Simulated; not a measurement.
# Pb4Yb4, PBE: a self-consistent calculation at fixed positions

Program: an electronic-structure code (development build), plane waves with its own PAW datasets. The cell matches entry 1537924 of the Crystallography Open Database, at 0.985 times its volume per atom.

## Input

Lengths are in Å, energies in eV and positions fractional. Keys for the starting density, mixing and convergence are left out.

```yaml
crystal:
  lattice:
    - [5.05929516, 0.0, 0.0]
    - [0.0, 10.11859032, 0.0]
    - [0.0, 0.0, 4.42054049]
  symmetry: { detect: false, time_reversal: true }
  atoms:
    - { symbol: Pb, position: [0.0, 0.0, 0.0] }
    - { symbol: Pb, position: [0.0, 0.5, 0.0] }
    - { symbol: Pb, position: [0.5, 0.25, 0.0] }
    - { symbol: Pb, position: [0.5, 0.75, 0.0] }
    - { symbol: Yb, position: [0.0, 0.25, 0.5], spin: 1.0 }
    - { symbol: Yb, position: [0.0, 0.75, 0.5], spin: -1.0 }
    - { symbol: Yb, position: [0.5, 0.0, 0.5], spin: 1.0 }
    - { symbol: Yb, position: [0.5, 0.5, 0.5], spin: -1.0 }
kpoints:
  mp_grid: { grid: [4, 2, 4], shift: [0.5, 0.0, 0.5] }
magnetization:
  spin_polarized: true
scf:
  occupations: { method: fermi_dirac }
  lower_state_search: "off"
hamiltonian:
  pseudopotentials: { kind: paw }
  xc: pbe
basis:
  ecutwfc: 420
```

## Result

- Free energy: -102809.7371 eV per cell, -12851.2171 eV per atom (its zero depends on the PAW datasets)
- Energy extrapolated to zero smearing: -102809.5601 eV per cell
- Valence electrons: 152
- k-points at the start of the run: 16
- Spin: collinear, with every site's spin moment under 0.01 μB

Electrons near each atom are the smooth valence density's integral over a sphere (radii in Å: Pb 1.40, Yb 1.40). The spheres may overlap, only waves up to 11 Å⁻¹ are summed, and the values aren't ionic charges.

| Atom | Electrons |
|---|---|
| Pb 1 | 12.13 |
| Pb 2 | 12.13 |
| Pb 3 | 12.13 |
| Pb 4 | 12.13 |
| Yb 5 | 22.02 |
| Yb 6 | 22.02 |
| Yb 7 | 22.02 |
| Yb 8 | 22.02 |

Long-wave Fourier components of the smooth valence density, as its integral over the cell times exp(-iG·r), in electrons:

| h k l | d, Å | Re | Im |
|---|---|---|---|
| 0 0 1 | 4.420 | -37.5 | 0.00 |
| 1 2 0 | 3.578 | -36.5 | 0.00 |
| 1 -2 0 | 3.578 | -36.5 | 0.00 |
| 1 2 1 | 2.781 | 90.1 | 0.00 |
| 1 2 -1 | 2.781 | 90.1 | 0.00 |
| 1 -2 1 | 2.781 | 90.1 | 0.00 |
| 1 -2 -1 | 2.781 | 90.1 | 0.00 |
| 0 4 0 | 2.530 | 83.4 | 0.00 |
| 2 0 0 | 2.530 | 83.4 | 0.00 |
| 0 0 2 | 2.210 | 72.3 | 0.00 |
| 0 4 1 | 2.196 | -32.9 | 0.00 |
| 0 4 -1 | 2.196 | -32.9 | 0.00 |
| 2 0 1 | 2.196 | -32.9 | 0.00 |
| 2 0 -1 | 2.196 | -32.9 | 0.00 |

This state isn't known to be the ground state.
